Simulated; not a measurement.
# BO6Li2Cd2, r2SCAN: a self-consistent calculation at fixed positions

Program: an electronic-structure code (development build), plane waves with its own PAW datasets. The cell is a crystal's, with a point defect. It was generated, and needn't be a real material.

## Input

Lengths are in Å, energies in eV and positions fractional. Keys for the starting density, mixing and convergence are left out.

```yaml
crystal:
  lattice:
    - [1.866557, 3.939579, 2.531287]
    - [5.896406, -0.071368, -0.005655]
    - [-0.02849, 0.175445, -5.139364]
  atoms:
    - { symbol: B, position: [0.775264, 0.26486, 0.042175] }
    - { symbol: O, position: [0.38418, 0.814218, 0.907531] }
    - { symbol: O, position: [0.627767, 0.176338, 0.136663] }
    - { symbol: O, position: [0.290643, 0.704964, 0.228464] }
    - { symbol: O, position: [0.722904, 0.330964, 0.799164] }
    - { symbol: Li, position: [0.483842, 0.348542, 0.378579] }
    - { symbol: Li, position: [0.559723, 0.689606, 0.618421] }
    - { symbol: Cd, position: [0.144753, 0.245754, 0.754329] }
    - { symbol: Cd, position: [0.881248, 0.747609, 0.299307] }
    - { symbol: O, position: [0.088181, 0.287932, 0.322902] }
    - { symbol: O, position: [0.973228, 0.676734, 0.729423] }
kpoints:
  mp_grid: { grid: [5, 4, 4], shift: [0.0, 0.0, 0.0] }
magnetization:
  spin_polarized: false
scf:
  occupations: { method: gaussian, width: 0.2209 }
  lower_state_search: "off"
hamiltonian:
  pseudopotentials: { kind: paw }
  xc: r2scan
basis:
  ecutwfc: 500
```

## Result

- Free energy: -20510.8769 eV per cell, -1864.6252 eV per atom (its zero depends on the PAW datasets)
- Energy extrapolated to zero smearing: -20510.8041 eV per cell
- Valence electrons: 85
- k-points at the start of the run: 42
- Spin: not polarised

Electrons near each atom are the smooth valence density's integral over a sphere (radii in Å: B 1.15, O 0.95, Li 1.40, Cd 1.40). The spheres may overlap, only waves up to 11 Å⁻¹ are summed, and the values aren't ionic charges.

| Atom | Electrons |
|---|---|
| B 1 | 6.01 |
| O 2 | 5.39 |
| O 3 | 5.99 |
| O 4 | 5.46 |
| O 5 | 6.13 |
| Li 6 | 3.96 |
| Li 7 | 4.05 |
| Cd 8 | 18.87 |
| Cd 9 | 18.80 |
| O 10 | 5.71 |
| O 11 | 5.50 |

Long-wave Fourier components of the smooth valence density, as its integral over the cell times exp(-iG·r), in electrons:

| h k l | d, Å | Re | Im |
|---|---|---|---|
| 0 1 0 | 5.386 | -5.73 | -1.82 |
| 0 0 1 | 4.424 | 1.14 | -0.60 |
| 1 0 -1 | 4.255 | -22.8 | -1.67 |
| 1 1 0 | 4.146 | -13.7 | -0.29 |
| 1 0 0 | 4.046 | 17.2 | -0.85 |
| 0 1 1 | 3.822 | 25.5 | -6.92 |
| 1 1 -1 | 3.795 | -13.4 | -0.67 |
| 0 1 -1 | 3.121 | -15.0 | -2.76 |
| 1 -1 -1 | 3.015 | -5.25 | 0.49 |
| 1 2 0 | 2.837 | -15.8 | -0.06 |
| 1 -1 0 | 2.743 | 5.54 | -2.02 |
| 0 2 0 | 2.693 | -44.8 | -0.78 |
| 1 1 1 | 2.590 | 26.5 | -5.56 |
| 1 0 -2 | 2.569 | -20.5 | -3.66 |

This state isn't known to be the ground state.
